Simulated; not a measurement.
# Cr4O6, HSE06: a self-consistent calculation at fixed positions

Program: an electronic-structure code (development build), plane waves with its own PAW datasets. The cell is strained, with displaced atoms. It was generated, and needn't be a real material.

## Input

Lengths are in Å, energies in eV and positions fractional. Keys for the starting density, mixing and convergence are left out.

```yaml
crystal:
  lattice:
    - [5.18901777, -0.03546134, 0.00123305]
    - [2.9472463, 4.24992252, -0.00666056]
    - [2.96664685, 1.52933264, 4.04220304]
  atoms:
    - { symbol: Cr, position: [0.09071706, 0.10180099, 0.11221083] }
    - { symbol: Cr, position: [0.40481912, 0.40677199, 0.38478251] }
    - { symbol: Cr, position: [0.88674905, 0.89790038, 0.90785714] }
    - { symbol: Cr, position: [0.6044789, 0.60459537, 0.59563894] }
    - { symbol: O, position: [0.6969979, 0.78142876, 0.26133239] }
    - { symbol: O, position: [0.24339104, 0.6912394, 0.81265235] }
    - { symbol: O, position: [0.82150016, 0.23904231, 0.69839484] }
    - { symbol: O, position: [0.3225456, 0.19867733, 0.73226101] }
    - { symbol: O, position: [0.74975351, 0.30832318, 0.18727625] }
    - { symbol: O, position: [0.19612848, 0.73833465, 0.32168373] }
kpoints:
  mp_grid: { grid: [3, 3, 3], shift: [0, 0, 0] }
magnetization:
  spin_polarized: false
scf:
  occupations: { method: fermi_dirac }
hamiltonian:
  pseudopotentials: { kind: paw }
  xc: hse06
basis:
  ecutwfc: 420
```

## Result

The hybrid ran on the mesh above. Its free energy and density were then corrected to a 5×5×5 mesh, by adding the change that a PBE run showed between the two meshes.

- Free energy: -16875.0587 eV per cell, -1687.5059 eV per atom (its zero depends on the PAW datasets)
- Valence electrons: 92
- k-points at the start of the run: 14
- Spin: not polarised

Electrons near each atom are the smooth valence density's integral over a sphere (radii in Å: Cr 1.40, O 0.95). The spheres may overlap, only waves up to 11 Å⁻¹ are summed, and the values aren't ionic charges.

| Atom | Electrons |
|---|---|
| Cr 1 | 18.42 |
| Cr 2 | 19.83 |
| Cr 3 | 19.25 |
| Cr 4 | 19.07 |
| O 5 | 6.88 |
| O 6 | 6.52 |
| O 7 | 6.62 |
| O 8 | 6.40 |
| O 9 | 6.88 |
| O 10 | 6.78 |

Long-wave Fourier components of the smooth valence density, as its integral over the cell times exp(-iG·r), in electrons:

| h k l | d, Å | Re | Im |
|---|---|---|---|
| 1 1 1 | 4.378 | -0.53 | -0.11 |
| 0 0 1 | 4.044 | -0.60 | -1.88 |
| 1 0 0 | 3.994 | 0.01 | 1.72 |
| 0 1 0 | 3.990 | -1.28 | 0.78 |
| 1 0 1 | 3.558 | 20.4 | 1.16 |
| 0 1 1 | 3.540 | 20.2 | 0.62 |
| 1 1 0 | 3.535 | 20.8 | 0.35 |
| 1 1 2 | 2.612 | -35.2 | 0.90 |
| 2 1 1 | 2.582 | -34.4 | 0.73 |
| 1 2 1 | 2.574 | -34.9 | -0.26 |
| 0 1 -1 | 2.439 | 23.6 | -1.80 |
| 1 0 -1 | 2.435 | 24.1 | 1.14 |
| 1 -1 0 | 2.418 | 24.3 | 1.22 |
| 2 1 2 | 2.239 | 0.13 | 0.38 |

This state isn't known to be the ground state.
